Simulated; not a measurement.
# Ru2ZnGeTe4, PBEsol: a self-consistent calculation at fixed positions

Program: an electronic-structure code (development build), plane waves with its own PAW datasets. The cell is a known structure type with other elements put in, then strained and with its atoms displaced. It was generated, and needn't be a real material.

## Input

Lengths are in Å, energies in eV and positions fractional. Keys for the starting density, mixing and convergence are left out.

```yaml
crystal:
  lattice:
    - [-3.760889, 3.784169, 3.313139]
    - [3.68691, -3.744167, 3.178141]
    - [3.840283, 3.823561, -3.265761]
  atoms:
    - { symbol: Ru, position: [0.495, 0.998462, 0.499972] }
    - { symbol: Ru, position: [0.002569, 0.507818, 0.505771] }
    - { symbol: Zn, position: [0.498063, 0.50436, 0.001117] }
    - { symbol: Ge, position: [0.006779, 0.012596, 0.995378] }
    - { symbol: Te, position: [0.952876, 0.947648, 0.349164] }
    - { symbol: Te, position: [0.053258, 0.410852, 0.001823] }
    - { symbol: Te, position: [0.597253, 0.598616, 0.649188] }
    - { symbol: Te, position: [0.410129, 0.055373, 0.020855] }
kpoints:
  mp_grid: { grid: [4, 4, 4], shift: [0.5, 0.0, 0.0] }
magnetization:
  spin_polarized: false
scf:
  occupations: { method: fermi_dirac }
  lower_state_search: "off"
hamiltonian:
  pseudopotentials: { kind: paw }
  xc: pbesol
basis:
  ecutwfc: 420
```

## Result

- Free energy: -46766.7109 eV per cell, -5845.8389 eV per atom (its zero depends on the PAW datasets)
- Energy extrapolated to zero smearing: -46766.5575 eV per cell
- Valence electrons: 122
- k-points at the start of the run: 32
- Spin: not polarised

Electrons near each atom are the smooth valence density's integral over a sphere (radii in Å: Ru 1.40, Zn 1.40, Ge 1.40, Te 1.40). The spheres may overlap, only waves up to 11 Å⁻¹ are summed, and the values aren't ionic charges.

| Atom | Electrons |
|---|---|
| Ru 1 | 14.65 |
| Ru 2 | 14.64 |
| Zn 3 | 11.43 |
| Ge 4 | 13.65 |
| Te 5 | 14.15 |
| Te 6 | 14.22 |
| Te 7 | 14.15 |
| Te 8 | 14.18 |

Long-wave Fourier components of the smooth valence density, as its integral over the cell times exp(-iG·r), in electrons:

| h k l | d, Å | Re | Im |
|---|---|---|---|
| 0 0 1 | 5.407 | 6.37 | -1.20 |
| 1 -1 0 | 5.293 | 5.65 | -0.35 |
| 1 0 -1 | 4.972 | 5.80 | -1.30 |
| 1 0 0 | 4.968 | 4.61 | -1.24 |
| 0 1 -1 | 4.906 | 4.95 | 0.37 |
| 0 1 0 | 4.859 | 4.40 | 0.52 |
| 1 -1 1 | 3.803 | 15.0 | 2.24 |
| 1 -1 -1 | 3.762 | 17.8 | 0.77 |
| 1 1 -1 | 3.245 | 1.19 | -1.15 |
| 1 0 -2 | 3.031 | 0.69 | -29.3 |
| 1 0 1 | 3.029 | -1.22 | -24.9 |
| 0 1 -2 | 3.027 | -0.18 | -25.8 |
| 2 -1 0 | 3.014 | 0.33 | 25.9 |
| 2 -1 -1 | 3.005 | -0.72 | 26.4 |

This state isn't known to be the ground state.
